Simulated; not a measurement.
# Ga3Ni3Ce3, PBE: a self-consistent calculation at fixed positions

Program: an electronic-structure code (development build), plane waves with its own PAW datasets. The cell is a known structure type with other elements put in, at an estimated volume. It was generated, and needn't be a real material.

## Input

Lengths are in Å, energies in eV and positions fractional. Keys for the starting density, mixing and convergence are left out.

```yaml
crystal:
  lattice:
    - [3.65965217, 6.33870003, 0.0]
    - [-3.65965217, 6.33870003, 0.0]
    - [0.0, 0.0, 4.42250501]
  atoms:
    - { symbol: Ga, position: [0.0, 0.0, 0.0] }
    - { symbol: Ga, position: [0.3333, 0.3334, 0.5] }
    - { symbol: Ga, position: [0.6667, 0.6666, 0.5] }
    - { symbol: Ni, position: [0.7572, 0.2428, 0.5], spin: 2.0 }
    - { symbol: Ni, position: [0.2428, 0.0, 0.5], spin: 2.0 }
    - { symbol: Ni, position: [0.0, 0.7572, 0.5], spin: 2.0 }
    - { symbol: Ce, position: [0.4224, 0.5776, 0.0], spin: 1.0 }
    - { symbol: Ce, position: [0.5776, 0.0, 0.0], spin: 1.0 }
    - { symbol: Ce, position: [0.0, 0.4224, 0.0], spin: 1.0 }
kpoints:
  mp_grid: { grid: [3, 3, 4], shift: [0.0, 0.0, 0.0] }
magnetization:
  spin_polarized: true
scf:
  occupations: { method: fermi_dirac, width: 0.0208 }
hamiltonian:
  pseudopotentials: { kind: paw }
  xc: pbe
basis:
  ecutwfc: 420
```

## Result

- Free energy: -48597.0425 eV per cell, -5399.6714 eV per atom (its zero depends on the PAW datasets)
- Energy extrapolated to zero smearing: -48597.0334 eV per cell
- Valence electrons: 129
- k-points at the start of the run: 12
- Spin: collinear
- Total spin moment of the cell: about 0.9 μB

Electrons near each atom are the smooth valence density's integral over a sphere (radii in Å: Ga 1.40, Ni 1.38, Ce 1.40). The spheres may overlap, only waves up to 11 Å⁻¹ are summed, and the values aren't ionic charges. The spin moments are the program's own, from other spheres that don't overlap.

| Atom | Electrons | Spin moment, μB |
|---|---|---|
| Ga 1 | 11.88 | 0.01 |
| Ga 2 | 12.03 | -0.01 |
| Ga 3 | 12.03 | -0.01 |
| Ni 4 | 17.19 | 0.05 |
| Ni 5 | 17.19 | 0.05 |
| Ni 6 | 17.19 | 0.05 |
| Ce 7 | 9.27 | 0.24 |
| Ce 8 | 9.27 | 0.24 |
| Ce 9 | 9.27 | 0.24 |

Long-wave Fourier components of the smooth valence density, as its integral over the cell times exp(-iG·r), in electrons:

| h k l | d, Å | Re | Im |
|---|---|---|---|
| 0 1 0 | 6.339 | 11.1 | 0.00 |
| 1 1 0 | 6.339 | 11.1 | 0.00 |
| 1 0 0 | 6.339 | 11.1 | 0.00 |
| 0 0 1 | 4.423 | -35.7 | 0.00 |
| 1 2 0 | 3.660 | 9.50 | -17.6 |
| 1 -1 0 | 3.660 | 9.50 | -17.6 |
| 2 1 0 | 3.660 | 9.51 | 17.6 |
| 0 1 1 | 3.627 | -0.69 | 0.00 |
| 0 1 -1 | 3.627 | -0.69 | 0.00 |
| 1 1 1 | 3.627 | -0.70 | 0.00 |
| 1 1 -1 | 3.627 | -0.70 | 0.00 |
| 1 0 1 | 3.627 | -0.70 | 0.00 |
| 1 0 -1 | 3.627 | -0.70 | 0.00 |
| 0 2 0 | 3.169 | -3.45 | 0.00 |

This state isn't known to be the ground state. An open f shell has many self-consistent states, and a run often ends in a higher one.
